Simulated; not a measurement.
# P4Si2Mg2, PBE: a self-consistent calculation at fixed positions

Program: an electronic-structure code (development build), plane waves with its own PAW datasets. The cell is disordered. It was generated, and needn't be a real material.

## Input

Lengths are in Å, energies in eV and positions fractional. Keys for the starting density, mixing and convergence are left out.

```yaml
crystal:
  lattice:
    - [6.000034, 0.277065, -0.867731]
    - [0.263609, 5.141077, 0.294481]
    - [0.424093, -0.500396, 5.930666]
  atoms:
    - { symbol: P, position: [0.088916, 0.822913, 0.415114] }
    - { symbol: P, position: [0.763603, 0.480116, 0.291265] }
    - { symbol: P, position: [0.264739, 0.386781, 0.092715] }
    - { symbol: P, position: [0.302637, 0.813564, 0.838618] }
    - { symbol: Si, position: [0.580784, 0.992098, 0.283159] }
    - { symbol: Si, position: [0.929382, 0.056397, 0.015292] }
    - { symbol: Mg, position: [0.283177, 0.308243, 0.588237] }
    - { symbol: Mg, position: [0.755986, 0.556481, 0.788718] }
kpoints:
  mp_grid: { grid: [3, 4, 3], shift: [0.5, 0.0, 0.0] }
magnetization:
  spin_polarized: false
scf:
  occupations: { method: fermi_dirac }
  lower_state_search: "off"
hamiltonian:
  pseudopotentials: { kind: paw }
  xc: pbe
basis:
  ecutwfc: 420
```

## Result

- Free energy: -8137.7163 eV per cell, -1017.2145 eV per atom (its zero depends on the PAW datasets)
- Energy extrapolated to zero smearing: -8137.6364 eV per cell
- Valence electrons: 48
- k-points at the start of the run: 19
- Spin: not polarised

Electrons near each atom are the smooth valence density's integral over a sphere (radii in Å: P 1.39, Si 1.40, Mg 1.40). The spheres may overlap, only waves up to 11 Å⁻¹ are summed, and the values aren't ionic charges.

| Atom | Electrons |
|---|---|
| P 1 | 4.05 |
| P 2 | 4.10 |
| P 3 | 4.04 |
| P 4 | 4.10 |
| Si 5 | 2.77 |
| Si 6 | 2.88 |
| Mg 7 | 8.70 |
| Mg 8 | 8.65 |

Long-wave Fourier components of the smooth valence density, as its integral over the cell times exp(-iG·r), in electrons:

| h k l | d, Å | Re | Im |
|---|---|---|---|
| 1 0 0 | 6.029 | 0.56 | -2.89 |
| 0 0 1 | 5.949 | -2.17 | 5.57 |
| 0 1 0 | 5.136 | -9.29 | -2.09 |
| 1 0 -1 | 4.400 | 0.38 | 7.17 |
| 1 1 0 | 4.088 | -6.39 | -2.97 |
| 1 0 1 | 4.086 | 0.81 | 4.70 |
| 0 1 -1 | 3.920 | 1.38 | 10.4 |
| 0 1 1 | 3.856 | -0.48 | -2.34 |
| 1 -1 0 | 3.753 | 8.21 | -7.40 |
| 1 1 -1 | 3.473 | -1.49 | -0.99 |
| 1 1 1 | 3.273 | 9.87 | -8.63 |
| 1 -1 -1 | 3.224 | -8.73 | -3.46 |
| 1 -1 1 | 3.127 | 0.60 | 6.00 |
| 2 0 0 | 3.014 | -16.4 | 3.46 |

This state isn't known to be the ground state.
